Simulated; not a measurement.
# Zn2Ga2Se4, a composed functional: a self-consistent calculation at fixed positions

Program: an electronic-structure code (development build), plane waves with its own PAW datasets. The cell is a known structure type with other elements put in, at an estimated volume. It was generated, and needn't be a real material.

## Input

Lengths are in Å, energies in eV and positions fractional. Keys for the starting density, mixing and convergence are left out.

```yaml
crystal:
  lattice:
    - [0.0, 5.965799, 0.0]
    - [5.965799, 0.0, 0.0]
    - [2.982899, 2.982899, -5.417616]
  atoms:
    - { symbol: Zn, position: [0.0, 0.0, 0.0] }
    - { symbol: Zn, position: [0.75, 0.25, 0.5] }
    - { symbol: Ga, position: [0.5, 0.5, 0.0] }
    - { symbol: Ga, position: [0.25, 0.75, 0.5] }
    - { symbol: Se, position: [0.375, 0.4133, 0.75] }
    - { symbol: Se, position: [0.5867, 0.125, 0.25] }
    - { symbol: Se, position: [0.875, 0.8367, 0.75] }
    - { symbol: Se, position: [0.1633, 0.625, 0.25] }
kpoints:
  mp_grid: { grid: [4, 4, 4], shift: [0.0, 0.0, 0.5] }
magnetization:
  spin_polarized: false
scf:
  occupations: { method: fermi_dirac }
  lower_state_search: "off"
hamiltonian:
  pseudopotentials: { kind: paw }
  xc: { exchange: r2scan, correlation: pbesol }
basis:
  ecutwfc: 500
```

## Result

- Free energy: -36190.9920 eV per cell, -4523.8740 eV per atom (its zero depends on the PAW datasets)
- Energy extrapolated to zero smearing: -36190.9248 eV per cell
- Valence electrons: 114
- k-points at the start of the run: 11
- Spin: not polarised

Electrons near each atom are the smooth valence density's integral over a sphere (radii in Å: Zn 1.40, Ga 1.40, Se 1.40). The spheres may overlap, only waves up to 11 Å⁻¹ are summed, and the values aren't ionic charges.

| Atom | Electrons |
|---|---|
| Zn 1 | 11.03 |
| Zn 2 | 11.03 |
| Ga 3 | 12.25 |
| Ga 4 | 12.25 |
| Se 5 | 15.16 |
| Se 6 | 15.16 |
| Se 7 | 15.16 |
| Se 8 | 15.16 |

Long-wave Fourier components of the smooth valence density, as its integral over the cell times exp(-iG·r), in electrons:

| h k l | d, Å | Re | Im |
|---|---|---|---|
| 0 1 0 | 5.226 | -5.45 | 5.45 |
| 1 0 0 | 5.226 | -5.45 | -5.45 |
| 0 1 1 | 5.226 | -5.45 | -5.45 |
| 1 0 1 | 5.226 | -5.45 | 5.45 |
| 1 1 0 | 3.328 | 36.8 | 45.2 |
| 1 1 2 | 3.328 | 36.8 | -45.2 |
| 1 -1 1 | 3.328 | 36.8 | 45.2 |
| 1 -1 -1 | 3.328 | 36.8 | -45.2 |
| 0 1 -1 | 3.090 | 3.16 | 3.16 |
| 1 0 -1 | 3.090 | 3.16 | -3.16 |
| 0 1 2 | 3.090 | 3.16 | -3.16 |
| 1 0 2 | 3.090 | 3.16 | 3.16 |
| 0 2 1 | 2.983 | -6.12 | 0.00 |
| 2 0 1 | 2.983 | -6.12 | 0.00 |

This state isn't known to be the ground state.
